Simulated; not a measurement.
# Ti2Se2, PBE +U: a self-consistent calculation at fixed positions

Program: an electronic-structure code (development build), plane waves with its own PAW datasets. The cell is a known structure type with other elements put in, at an estimated volume. It was generated, and needn't be a real material.

## Input

Lengths are in Å, energies in eV and positions fractional. Keys for the starting density, mixing and convergence are left out.

```yaml
crystal:
  lattice:
    - [2.98913653, 2.98913653, 0.0]
    - [-2.98913653, 2.98913653, 0.0]
    - [0.0, 0.0, 5.97827306]
  atoms:
    - { symbol: Ti, position: [0.0, 0.0, 0.0], spin: 2.0 }
    - { symbol: Ti, position: [0.5, 0.5, 0.5], spin: 2.0 }
    - { symbol: Se, position: [0.5, 0.0, 0.25] }
    - { symbol: Se, position: [0.0, 0.5, 0.75] }
kpoints:
  mp_grid: { grid: [4, 4, 3], shift: [0.0, 0.0, 0.5] }
magnetization:
  spin_polarized: true
scf:
  occupations: { method: fermi_dirac }
hamiltonian:
  pseudopotentials: { kind: paw }
  xc: pbe
  hubbard:
    projectors: all-electron-ortho-atomic
    sites: [{ species: Ti, l: d, u_eff: 2.19 }]
basis:
  ecutwfc: 420
```

## Result

- Free energy: -15937.3763 eV per cell, -3984.3441 eV per atom (its zero depends on the PAW datasets)
- Energy extrapolated to zero smearing: -15937.3700 eV per cell
- Valence electrons: 56
- k-points at the start of the run: 12
- Spin: collinear
- Total spin moment of the cell: about 4.0 μB

Electrons near each atom are the smooth valence density's integral over a sphere (radii in Å: Ti 1.40, Se 1.40). The spheres may overlap, only waves up to 11 Å⁻¹ are summed, and the values aren't ionic charges. The spin moments are the program's own, from other spheres that don't overlap.

| Atom | Electrons | Spin moment, μB |
|---|---|---|
| Ti 1 | 10.80 | 1.57 |
| Ti 2 | 10.80 | 1.57 |
| Se 3 | 15.28 | -0.04 |
| Se 4 | 15.28 | -0.04 |

Long-wave Fourier components of the smooth valence density, as its integral over the cell times exp(-iG·r), in electrons:

| h k l | d, Å | Re | Im |
|---|---|---|---|
| 0 1 1 | 3.452 | 16.1 | -24.0 |
| 0 1 -1 | 3.452 | 16.1 | 24.0 |
| 1 0 1 | 3.452 | 16.1 | 24.0 |
| 1 0 -1 | 3.452 | 16.1 | -24.0 |
| 0 0 2 | 2.989 | -7.04 | 0.00 |
| 1 1 0 | 2.989 | -7.05 | 0.00 |
| 1 -1 0 | 2.989 | -7.05 | 0.00 |
| 0 2 0 | 2.114 | 26.9 | 0.00 |
| 1 1 2 | 2.114 | 26.9 | 0.00 |
| 1 1 -2 | 2.114 | 26.9 | 0.00 |
| 1 -1 2 | 2.114 | 26.9 | 0.00 |
| 1 -1 -2 | 2.114 | 26.9 | 0.00 |
| 2 0 0 | 2.114 | 26.9 | 0.00 |
| 1 2 1 | 1.802 | 8.54 | 13.8 |

This state isn't known to be the ground state.
